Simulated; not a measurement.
# Ba3Cr2O8, PBE: a self-consistent calculation at fixed positions

Program: an electronic-structure code (development build), plane waves with its own PAW datasets. The cell is strained, with displaced atoms. It was generated, and needn't be a real material.

## Input

Lengths are in Å, energies in eV and positions fractional. Keys for the starting density, mixing and convergence are left out.

```yaml
crystal:
  lattice:
    - [5.720874, -0.020352, 0.000877]
    - [-2.878062, 4.966323, -0.006304]
    - [-2.865224, 1.65382, 7.114831]
  atoms:
    - { symbol: Ba, position: [0.008736, 0.004229, 0.986133] }
    - { symbol: Ba, position: [0.261203, 0.813396, 0.624365] }
    - { symbol: Ba, position: [0.815514, 0.214595, 0.367621] }
    - { symbol: Cr, position: [0.405894, 0.620838, 0.216693] }
    - { symbol: Cr, position: [0.606471, 0.422832, 0.779636] }
    - { symbol: O, position: [0.737657, 0.275514, 0.690997] }
    - { symbol: O, position: [0.727866, 0.745608, 0.677747] }
    - { symbol: O, position: [0.219619, 0.241989, 0.700735] }
    - { symbol: O, position: [0.262262, 0.736948, 0.315918] }
    - { symbol: O, position: [0.759662, 0.734281, 0.289832] }
    - { symbol: O, position: [0.286139, 0.243112, 0.30585] }
    - { symbol: O, position: [0.326782, 0.686528, 0.984496] }
    - { symbol: O, position: [0.666957, 0.310319, 0.016157] }
kpoints:
  mp_grid: { grid: [4, 4, 3], shift: [0.0, 0.0, 0.5] }
magnetization:
  spin_polarized: false
scf:
  occupations: { method: fermi_dirac }
  lower_state_search: "off"
hamiltonian:
  pseudopotentials: { kind: paw }
  xc: pbe
basis:
  ecutwfc: 420
```

## Result

- Free energy: -29155.0892 eV per cell, -2242.6992 eV per atom (its zero depends on the PAW datasets)
- Energy extrapolated to zero smearing: -29154.9043 eV per cell
- Valence electrons: 106
- k-points at the start of the run: 26
- Spin: not polarised

Electrons near each atom are the smooth valence density's integral over a sphere (radii in Å: Ba 1.40, Cr 1.40, O 0.95). The spheres may overlap, only waves up to 11 Å⁻¹ are summed, and the values aren't ionic charges.

| Atom | Electrons |
|---|---|
| Ba 1 | 7.38 |
| Ba 2 | 7.41 |
| Ba 3 | 7.40 |
| Cr 4 | 15.65 |
| Cr 5 | 15.82 |
| O 6 | 5.63 |
| O 7 | 5.78 |
| O 8 | 5.61 |
| O 9 | 5.66 |
| O 10 | 5.66 |
| O 11 | 5.59 |
| O 12 | 5.71 |
| O 13 | 5.68 |

Long-wave Fourier components of the smooth valence density, as its integral over the cell times exp(-iG·r), in electrons:

| h k l | d, Å | Re | Im |
|---|---|---|---|
| 0 0 1 | 7.117 | 1.21 | 0.19 |
| 1 -1 -1 | 4.839 | -17.8 | -2.62 |
| 0 1 0 | 4.830 | -14.1 | 1.88 |
| 1 0 0 | 4.811 | -17.0 | -0.14 |
| 1 -1 0 | 4.508 | 6.45 | 0.67 |
| 0 1 1 | 4.491 | 10.3 | -0.55 |
| 1 0 -1 | 4.484 | 9.78 | 0.01 |
| 0 1 -1 | 3.636 | -17.7 | 0.78 |
| 1 -1 -2 | 3.635 | -17.8 | -0.15 |
| 1 0 1 | 3.624 | -17.0 | 0.36 |
| 0 0 2 | 3.559 | -27.2 | -0.61 |
| 1 -1 1 | 3.241 | 19.8 | 1.42 |
| 1 0 -2 | 3.232 | 16.2 | -3.79 |
| 0 1 2 | 3.231 | 20.7 | -1.03 |

This state isn't known to be the ground state.
